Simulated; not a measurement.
# Cl4PdK2, HSE06: a self-consistent calculation at fixed positions

Program: an electronic-structure code (development build), plane waves with its own PAW datasets. The cell is a known structure type with other elements put in, at an estimated volume. It was generated, and needn't be a real material.

## Input

Lengths are in Å, energies in eV and positions fractional. Keys for the starting density, mixing and convergence are left out.

```yaml
crystal:
  lattice:
    - [7.227882, 0.0, 0.0]
    - [0.0, 7.227882, 0.0]
    - [0.0, 0.0, 4.203663]
  atoms:
    - { symbol: Cl, position: [0.23323, 0.23323, 0.0] }
    - { symbol: Cl, position: [0.76677, 0.23323, 0.0] }
    - { symbol: Cl, position: [0.76677, 0.76677, 0.0] }
    - { symbol: Cl, position: [0.23323, 0.76677, 0.0] }
    - { symbol: Pd, position: [0.0, 0.0, 0.0] }
    - { symbol: K, position: [0.5, 0.0, 0.5] }
    - { symbol: K, position: [0.0, 0.5, 0.5] }
kpoints:
  mp_grid: { grid: [2, 2, 3], shift: [0, 0, 0] }
magnetization:
  spin_polarized: false
scf:
  occupations: { method: fermi_dirac }
hamiltonian:
  pseudopotentials: { kind: paw }
  xc: hse06
basis:
  ecutwfc: 420
```

## Result

The hybrid ran on the mesh above. Its free energy and density were then corrected to a 3×3×4 mesh, by adding the change that a PBE run showed between the two meshes.

- Free energy: -14383.5532 eV per cell, -2054.7933 eV per atom (its zero depends on the PAW datasets)
- Valence electrons: 64
- k-points at the start of the run: 6
- Spin: not polarised

Electrons near each atom are the smooth valence density's integral over a sphere (radii in Å: Cl 1.28, Pd 1.40, K 1.40). The spheres may overlap, only waves up to 11 Å⁻¹ are summed, and the values aren't ionic charges.

| Atom | Electrons |
|---|---|
| Cl 1 | 6.23 |
| Cl 2 | 6.23 |
| Cl 3 | 6.23 |
| Cl 4 | 6.23 |
| Pd 5 | 17.20 |
| K 6 | 7.80 |
| K 7 | 7.80 |

Long-wave Fourier components of the smooth valence density, as its integral over the cell times exp(-iG·r), in electrons:

| h k l | d, Å | Re | Im |
|---|---|---|---|
| 0 1 0 | 7.228 | 19.1 | 0.00 |
| 1 0 0 | 7.228 | 19.1 | 0.00 |
| 1 1 0 | 5.111 | 1.41 | 0.00 |
| 1 -1 0 | 5.111 | 1.41 | 0.00 |
| 0 0 1 | 4.204 | 21.3 | 0.00 |
| 0 1 1 | 3.634 | 15.0 | 0.00 |
| 0 1 -1 | 3.634 | 15.0 | 0.00 |
| 1 0 1 | 3.634 | 15.0 | 0.00 |
| 1 0 -1 | 3.634 | 15.0 | 0.00 |
| 0 2 0 | 3.614 | 7.51 | 0.00 |
| 2 0 0 | 3.614 | 7.51 | 0.00 |
| 1 1 1 | 3.247 | 23.1 | 0.00 |
| 1 1 -1 | 3.247 | 23.1 | 0.00 |
| 1 -1 1 | 3.247 | 23.1 | 0.00 |

This state isn't known to be the ground state.
